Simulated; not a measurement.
# Cs4Si2As4, a composed functional: a self-consistent calculation at fixed positions

Program: an electronic-structure code (development build), plane waves with its own PAW datasets. The cell matches entry 1008523 of the Crystallography Open Database, at 1.033 times its volume per atom.

## Input

Lengths are in Å, energies in eV and positions fractional. Keys for the starting density, mixing and convergence are left out.

```yaml
crystal:
  lattice:
    - [0.0, 0.0, 6.490539]
    - [7.291747, -3.827093, 3.24527]
    - [7.291747, 3.827093, -3.24527]
  atoms:
    - { symbol: Cs, position: [0.3356, 0.0173, 0.6885] }
    - { symbol: Cs, position: [0.6644, 0.9827, 0.3115] }
    - { symbol: Cs, position: [0.1644, 0.6885, 0.0173] }
    - { symbol: Cs, position: [0.8356, 0.3115, 0.9827] }
    - { symbol: Si, position: [0.25, 0.5, 0.5] }
    - { symbol: Si, position: [0.75, 0.5, 0.5] }
    - { symbol: As, position: [0.3458, 0.7452, 0.4368] }
    - { symbol: As, position: [0.6542, 0.2548, 0.5632] }
    - { symbol: As, position: [0.1542, 0.4368, 0.7452] }
    - { symbol: As, position: [0.8458, 0.5632, 0.2548] }
kpoints:
  mp_grid: { grid: [4, 3, 3], shift: [0.0, 0.5, 0.5] }
magnetization:
  spin_polarized: false
scf:
  occupations: { method: fermi_dirac, width: 0.0965 }
  lower_state_search: "off"
hamiltonian:
  pseudopotentials: { kind: paw }
  xc: { exchange: r2scan, correlation: pbe }
basis:
  ecutwfc: 500
```

## Result

- Free energy: -43482.5328 eV per cell, -4348.2533 eV per atom (its zero depends on the PAW datasets)
- Energy extrapolated to zero smearing: -43482.5328 eV per cell
- Valence electrons: 104
- k-points at the start of the run: 14
- Spin: not polarised

Electrons near each atom are the smooth valence density's integral over a sphere (radii in Å: Cs 1.40, Si 1.40, As 1.40). The spheres may overlap, only waves up to 11 Å⁻¹ are summed, and the values aren't ionic charges.

| Atom | Electrons |
|---|---|
| Cs 1 | 6.70 |
| Cs 2 | 6.70 |
| Cs 3 | 6.70 |
| Cs 4 | 6.70 |
| Si 5 | 3.42 |
| Si 6 | 3.42 |
| As 7 | 14.20 |
| As 8 | 14.20 |
| As 9 | 14.20 |
| As 10 | 14.20 |

Long-wave Fourier components of the smooth valence density, as its integral over the cell times exp(-iG·r), in electrons:

| h k l | d, Å | Re | Im |
|---|---|---|---|
| 0 1 1 | 7.292 | 21.8 | 0.00 |
| 0 0 1 | 6.777 | -24.0 | 0.00 |
| 0 1 0 | 6.777 | -24.0 | 0.00 |
| 0 1 2 | 4.104 | -8.79 | 0.00 |
| 0 2 1 | 4.104 | -8.79 | 0.00 |
| 1 0 -2 | 4.096 | -20.4 | 0.00 |
| 1 1 1 | 4.096 | -20.4 | 0.00 |
| 1 2 0 | 4.096 | 20.4 | 0.00 |
| 1 -1 -1 | 4.096 | 20.4 | 0.00 |
| 0 1 -1 | 3.827 | -21.7 | 0.00 |
| 0 2 2 | 3.646 | -40.8 | 0.00 |
| 0 0 2 | 3.389 | -2.14 | 0.00 |
| 0 2 0 | 3.389 | -2.14 | 0.00 |
| 2 1 -1 | 3.245 | 54.5 | 0.00 |

This state isn't known to be the ground state.
